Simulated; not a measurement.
# NGeCa3, Hartree-Fock: a self-consistent calculation at fixed positions

Program: an electronic-structure code (development build), plane waves with its own PAW datasets. The cell matches entry 1527231 of the Crystallography Open Database, at 1.046 times its volume per atom.

## Input

Lengths are in Å, energies in eV and positions fractional. Keys for the starting density, mixing and convergence are left out.

```yaml
crystal:
  lattice:
    - [4.829611, 0.0, 0.0]
    - [0.0, 4.829611, 0.0]
    - [0.0, 0.0, 4.829611]
  atoms:
    - { symbol: "N", position: [0.5, 0.5, 0.5] }
    - { symbol: Ge, position: [0.0, 0.0, 0.0] }
    - { symbol: Ca, position: [0.0, 0.5, 0.5] }
    - { symbol: Ca, position: [0.5, 0.0, 0.5] }
    - { symbol: Ca, position: [0.5, 0.5, 0.0] }
kpoints:
  mp_grid: { grid: [2, 2, 2], shift: [0, 0, 0] }
magnetization:
  spin_polarized: false
scf:
  occupations: { method: cold, width: 0.1849 }
hamiltonian:
  pseudopotentials: { kind: paw }
  xc: hf
basis:
  ecutwfc: 420
```

## Result

The hybrid ran on the mesh above. Its free energy and density were then corrected to a 4×4×4 mesh, by adding the change that a PBE run showed between the two meshes.

- Free energy: -10033.1102 eV per cell, -2006.6220 eV per atom (its zero depends on the PAW datasets)
- Valence electrons: 49
- k-points at the start of the run: 4
- Spin: not polarised

Electrons near each atom are the smooth valence density's integral over a sphere (radii in Å: N 1.02, Ge 1.40, Ca 1.40). The spheres may overlap, only waves up to 11 Å⁻¹ are summed, and the values aren't ionic charges.

| Atom | Electrons |
|---|---|
| N 1 | 4.90 |
| Ge 2 | 12.74 |
| Ca 3 | 8.42 |
| Ca 4 | 8.42 |
| Ca 5 | 8.42 |

Long-wave Fourier components of the smooth valence density, as its integral over the cell times exp(-iG·r), in electrons:

| h k l | d, Å | Re | Im |
|---|---|---|---|
| 0 0 1 | 4.830 | -0.24 | 0.00 |
| 0 1 0 | 4.830 | -0.24 | 0.00 |
| 1 0 0 | 4.830 | -0.24 | 0.00 |
| 0 1 1 | 3.415 | 8.37 | 0.00 |
| 0 1 -1 | 3.415 | 8.37 | 0.00 |
| 1 0 1 | 3.415 | 8.37 | 0.00 |
| 1 0 -1 | 3.415 | 8.37 | 0.00 |
| 1 1 0 | 3.415 | 8.37 | 0.00 |
| 1 -1 0 | 3.415 | 8.37 | 0.00 |
| 1 1 1 | 2.788 | 21.5 | 0.00 |
| 1 1 -1 | 2.788 | 21.5 | 0.00 |
| 1 -1 1 | 2.788 | 21.5 | 0.00 |
| 1 -1 -1 | 2.788 | 21.5 | 0.00 |
| 0 0 2 | 2.415 | 24.8 | 0.00 |

This state isn't known to be the ground state.
